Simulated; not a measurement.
# I6KCsPt, r2SCAN: a self-consistent calculation at fixed positions

Program: an electronic-structure code (development build), plane waves with its own PAW datasets. The cell is a crystal's, with a point defect. It was generated, and needn't be a real material.

## Input

Lengths are in Å, energies in eV and positions fractional. Keys for the starting density, mixing and convergence are left out.

```yaml
crystal:
  lattice:
    - [-0.006871, 5.236175, 5.684226]
    - [5.760089, -0.219215, 5.896569]
    - [5.422882, 5.111312, 0.117992]
  atoms:
    - { symbol: I, position: [0.236199, 0.237263, 0.776969] }
    - { symbol: I, position: [0.758783, 0.775471, 0.235614] }
    - { symbol: I, position: [0.75806, 0.236391, 0.242047] }
    - { symbol: I, position: [0.230683, 0.755344, 0.760478] }
    - { symbol: I, position: [0.247452, 0.761364, 0.228786] }
    - { symbol: I, position: [0.757158, 0.240748, 0.762092] }
    - { symbol: K, position: [0.250082, 0.254155, 0.247246] }
    - { symbol: Cs, position: [0.747022, 0.758651, 0.733753] }
    - { symbol: Pt, position: [0.999022, 0.988736, 0.998147] }
kpoints:
  mp_grid: { grid: [3, 3, 3], shift: [0.5, 0.5, 0.0] }
magnetization:
  spin_polarized: false
scf:
  occupations: { method: fermi_dirac, width: 0.0547 }
  lower_state_search: "off"
hamiltonian:
  pseudopotentials: { kind: paw }
  xc: r2scan
total_charge: 2
basis:
  ecutwfc: 500
```

## Result

- Free energy: -64952.1425 eV per cell, -7216.9047 eV per atom (its zero depends on the PAW datasets)
- Energy extrapolated to zero smearing: -64952.0910 eV per cell
- Valence electrons: 136
- k-points at the start of the run: 14
- Spin: not polarised

Electrons near each atom are the smooth valence density's integral over a sphere (radii in Å: I 1.40, K 1.40, Cs 1.40, Pt 1.40). The spheres may overlap, only waves up to 11 Å⁻¹ are summed, and the values aren't ionic charges.

| Atom | Electrons |
|---|---|
| I 1 | 14.94 |
| I 2 | 15.00 |
| I 3 | 14.93 |
| I 4 | 14.98 |
| I 5 | 15.00 |
| I 6 | 14.99 |
| K 7 | 7.77 |
| Cs 8 | 6.66 |
| Pt 9 | 17.07 |

Long-wave Fourier components of the smooth valence density, as its integral over the cell times exp(-iG·r), in electrons:

| h k l | d, Å | Re | Im |
|---|---|---|---|
| 0 1 0 | 6.675 | 23.5 | 0.33 |
| 1 0 0 | 6.360 | 21.3 | -0.56 |
| 1 1 1 | 6.319 | 21.1 | 2.11 |
| 0 0 1 | 6.158 | 23.8 | -0.71 |
| 1 1 0 | 5.724 | 30.7 | 3.46 |
| 0 1 1 | 5.580 | 30.2 | -1.12 |
| 1 0 1 | 5.275 | 30.0 | -0.87 |
| 1 2 1 | 4.115 | -0.12 | 2.60 |
| 1 -1 0 | 3.959 | -0.41 | 0.95 |
| 0 1 -1 | 3.907 | 0.25 | 1.49 |
| 1 0 -1 | 3.885 | -0.15 | -3.95 |
| 2 1 1 | 3.851 | -0.69 | 5.00 |
| 1 1 2 | 3.719 | -0.74 | -2.28 |
| 1 2 0 | 3.509 | 8.10 | 4.04 |

This state isn't known to be the ground state.
